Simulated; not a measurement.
# Cd4P6Br2, PBE: a self-consistent calculation at fixed positions

Program: an electronic-structure code (development build), plane waves with its own PAW datasets. The cell is a known structure type with other elements put in, then strained and with its atoms displaced. It was generated, and needn't be a real material.

## Input

Lengths are in Å, energies in eV and positions fractional. Keys for the starting density, mixing and convergence are left out.

```yaml
crystal:
  lattice:
    - [3.911425, 4.483707, -0.004433]
    - [4.055255, -4.610726, 0.224907]
    - [1.038311, 0.162263, -7.233076]
  atoms:
    - { symbol: Cd, position: [0.15466, 0.840343, 0.019836] }
    - { symbol: Cd, position: [0.861762, 0.149179, 0.472745] }
    - { symbol: Cd, position: [0.670565, 0.344642, 0.922166] }
    - { symbol: Cd, position: [0.356418, 0.63121, 0.431342] }
    - { symbol: P, position: [0.202139, 0.089754, 0.659102] }
    - { symbol: P, position: [0.110117, 0.174943, 0.176132] }
    - { symbol: P, position: [0.052701, 0.444147, 0.954932] }
    - { symbol: P, position: [0.436452, 0.024262, 0.457598] }
    - { symbol: P, position: [0.434392, 0.334924, 0.23385] }
    - { symbol: P, position: [0.345388, 0.446452, 0.752231] }
    - { symbol: Br, position: [0.612151, 0.851993, 0.952751] }
    - { symbol: Br, position: [0.826977, 0.64927, 0.443693] }
kpoints:
  mp_grid: { grid: [3, 3, 3], shift: [0.5, 0.0, 0.0] }
magnetization:
  spin_polarized: false
scf:
  occupations: { method: fermi_dirac, width: 0.0639 }
  lower_state_search: "off"
hamiltonian:
  pseudopotentials: { kind: paw }
  xc: pbe
basis:
  ecutwfc: 420
```

## Result

- Free energy: -43120.1752 eV per cell, -3593.3479 eV per atom (its zero depends on the PAW datasets)
- Energy extrapolated to zero smearing: -43120.1752 eV per cell
- Valence electrons: 124
- k-points at the start of the run: 14
- Spin: not polarised

Electrons near each atom are the smooth valence density's integral over a sphere (radii in Å: Cd 1.40, P 1.39, Br 1.40). The spheres may overlap, only waves up to 11 Å⁻¹ are summed, and the values aren't ionic charges.

| Atom | Electrons |
|---|---|
| Cd 1 | 18.80 |
| Cd 2 | 18.79 |
| Cd 3 | 18.90 |
| Cd 4 | 18.90 |
| P 5 | 4.77 |
| P 6 | 4.82 |
| P 7 | 4.85 |
| P 8 | 4.88 |
| P 9 | 4.73 |
| P 10 | 4.67 |
| Br 11 | 6.08 |
| Br 12 | 6.08 |

Long-wave Fourier components of the smooth valence density, as its integral over the cell times exp(-iG·r), in electrons:

| h k l | d, Å | Re | Im |
|---|---|---|---|
| 0 0 1 | 7.253 | -0.19 | -4.92 |
| 0 1 0 | 6.081 | -2.27 | -3.95 |
| 1 0 0 | 5.857 | -1.16 | -4.31 |
| 1 0 1 | 4.843 | -7.69 | -4.64 |
| 0 1 1 | 4.795 | 8.18 | -0.03 |
| 1 -1 0 | 4.541 | -12.6 | 2.53 |
| 0 1 -1 | 4.536 | -8.86 | 5.30 |
| 1 0 -1 | 4.316 | 10.3 | 1.29 |
| 1 1 0 | 3.956 | 48.2 | -3.16 |
| 1 -1 1 | 3.937 | 1.94 | -45.5 |
| 1 -1 -1 | 3.767 | -17.0 | -41.1 |
| 1 1 1 | 3.656 | 0.70 | -3.32 |
| 0 0 2 | 3.626 | 49.7 | 27.6 |
| 1 1 -1 | 3.315 | -1.06 | 2.94 |

This state isn't known to be the ground state.
